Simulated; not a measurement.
# BiCsS2, PBE: a self-consistent calculation at fixed positions

Program: an electronic-structure code (development build), plane waves with its own PAW datasets. The cell is a known structure type with other elements put in, then strained and with its atoms displaced. It was generated, and needn't be a real material.

## Input

Lengths are in Å, energies in eV and positions fractional. Keys for the starting density, mixing and convergence are left out.

```yaml
crystal:
  lattice:
    - [2.174971, 3.645939, 0.007021]
    - [-2.074796, 3.588103, 0.06846]
    - [-0.142964, -2.333627, 7.517996]
  atoms:
    - { symbol: Bi, position: [0.014263, 0.008551, 0.996389] }
    - { symbol: Cs, position: [0.514884, 0.506093, 0.500127] }
    - { symbol: S, position: [0.748808, 0.746657, 0.248592] }
    - { symbol: S, position: [0.240437, 0.235404, 0.785909] }
kpoints:
  mp_grid: { grid: [5, 5, 3], shift: [0.5, 0.5, 0.0] }
magnetization:
  spin_polarized: false
scf:
  occupations: { method: fermi_dirac }
  lower_state_search: "off"
hamiltonian:
  pseudopotentials: { kind: paw }
  xc: pbe
basis:
  ecutwfc: 420
```

## Result

- Free energy: -19873.6265 eV per cell, -4968.4066 eV per atom (its zero depends on the PAW datasets)
- Energy extrapolated to zero smearing: -19873.6264 eV per cell
- Valence electrons: 36
- k-points at the start of the run: 38
- Spin: not polarised

Electrons near each atom are the smooth valence density's integral over a sphere (radii in Å: Bi 1.40, Cs 1.40, S 1.32). The spheres may overlap, only waves up to 11 Å⁻¹ are summed, and the values aren't ionic charges.

| Atom | Electrons |
|---|---|
| Bi 1 | 12.54 |
| Cs 2 | 6.77 |
| S 3 | 5.22 |
| S 4 | 5.26 |

Long-wave Fourier components of the smooth valence density, as the integral over the cell of the density times exp(-iG·r), in electrons:

| h k l | d, Å | Re | Im |
|---|---|---|---|
| 0 0 1 | 7.540 | 7.06 | 0.11 |
| 0 0 2 | 3.770 | 6.94 | 1.92 |
| 1 0 0 | 3.650 | 5.31 | -0.41 |
| 0 1 0 | 3.593 | 5.35 | -0.30 |
| 1 1 -1 | 3.558 | 3.79 | -1.18 |
| 1 0 -1 | 3.539 | 6.38 | -2.32 |
| 1 1 0 | 3.465 | 6.14 | -2.38 |
| 0 1 -1 | 3.411 | 6.31 | -1.84 |
| 0 1 1 | 3.099 | 16.9 | -0.67 |
| 1 0 1 | 3.080 | 16.7 | -1.25 |
| 1 1 -2 | 3.017 | 15.6 | -0.24 |
| 1 0 -2 | 2.889 | 3.46 | -1.09 |
| 1 1 1 | 2.854 | 4.44 | -0.52 |
| 0 1 -2 | 2.778 | 3.48 | -0.96 |

This state isn't known to be the ground state.
